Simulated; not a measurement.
# Nb, r2SCAN: a self-consistent calculation at fixed positions

Program: an electronic-structure code (development build), plane waves with its own PAW datasets. The system is an isolated atom, molecule or cluster in a periodic box.

## Input

Lengths are in Å, energies in eV and positions fractional. Keys for the starting density, mixing and convergence are left out.

```yaml
crystal:
  lattice:
    - [10.290289, 0.0, 0.0]
    - [0.0, 11.973987, 0.0]
    - [0.0, 0.0, 11.081183]
  atoms:
    - { symbol: Nb, position: [0.544552, 0.621762, 0.90245] }
kpoints:
  mp_grid: { grid: [1, 1, 1], shift: [0.0, 0.0, 0.0] }
magnetization:
  spin_polarized: false
scf:
  occupations: { method: fermi_dirac, width: 0.0315 }
  lower_state_search: "off"
hamiltonian:
  pseudopotentials: { kind: paw }
  xc: r2scan
basis:
  ecutwfc: 500
```

## Result

- Free energy: -4554.0118 eV per cell, -4554.0118 eV per atom (its zero depends on the PAW datasets)
- Energy extrapolated to zero smearing: -4553.9696 eV per cell
- Valence electrons: 13
- k-points at the start of the run: 1
- Spin: not polarised

Electrons near each atom are the smooth valence density's integral over a sphere (radii in Å: Nb 1.40). The spheres may overlap, only waves up to 11 Å⁻¹ are summed, and the values aren't ionic charges.

| Atom | Electrons |
|---|---|
| Nb 1 | 10.80 |

Long-wave Fourier components of the smooth valence density, as its integral over the cell times exp(-iG·r), in electrons:

| h k l | d, Å | Re | Im |
|---|---|---|---|
| 0 1 0 | 11.974 | -8.87 | 8.51 |
| 0 0 1 | 11.081 | 9.97 | 7.01 |
| 1 0 0 | 10.290 | -11.6 | 3.33 |
| 0 1 1 | 8.133 | -11.4 | 1.75 |
| 0 1 -1 | 8.133 | -2.21 | 11.3 |
| 1 1 0 | 7.804 | 5.74 | -9.90 |
| 1 -1 0 | 7.804 | 10.1 | 5.34 |
| 1 0 1 | 7.540 | -10.7 | -3.71 |
| 1 0 -1 | 7.540 | -7.11 | 8.83 |
| 1 1 1 | 6.381 | 9.80 | -4.52 |
| 1 1 -1 | 6.381 | -0.94 | -10.8 |
| 1 -1 1 | 6.381 | 4.92 | 9.61 |
| 1 -1 -1 | 6.381 | 10.7 | -1.38 |
| 0 2 0 | 5.987 | 0.43 | -10.6 |

This state isn't known to be the ground state.
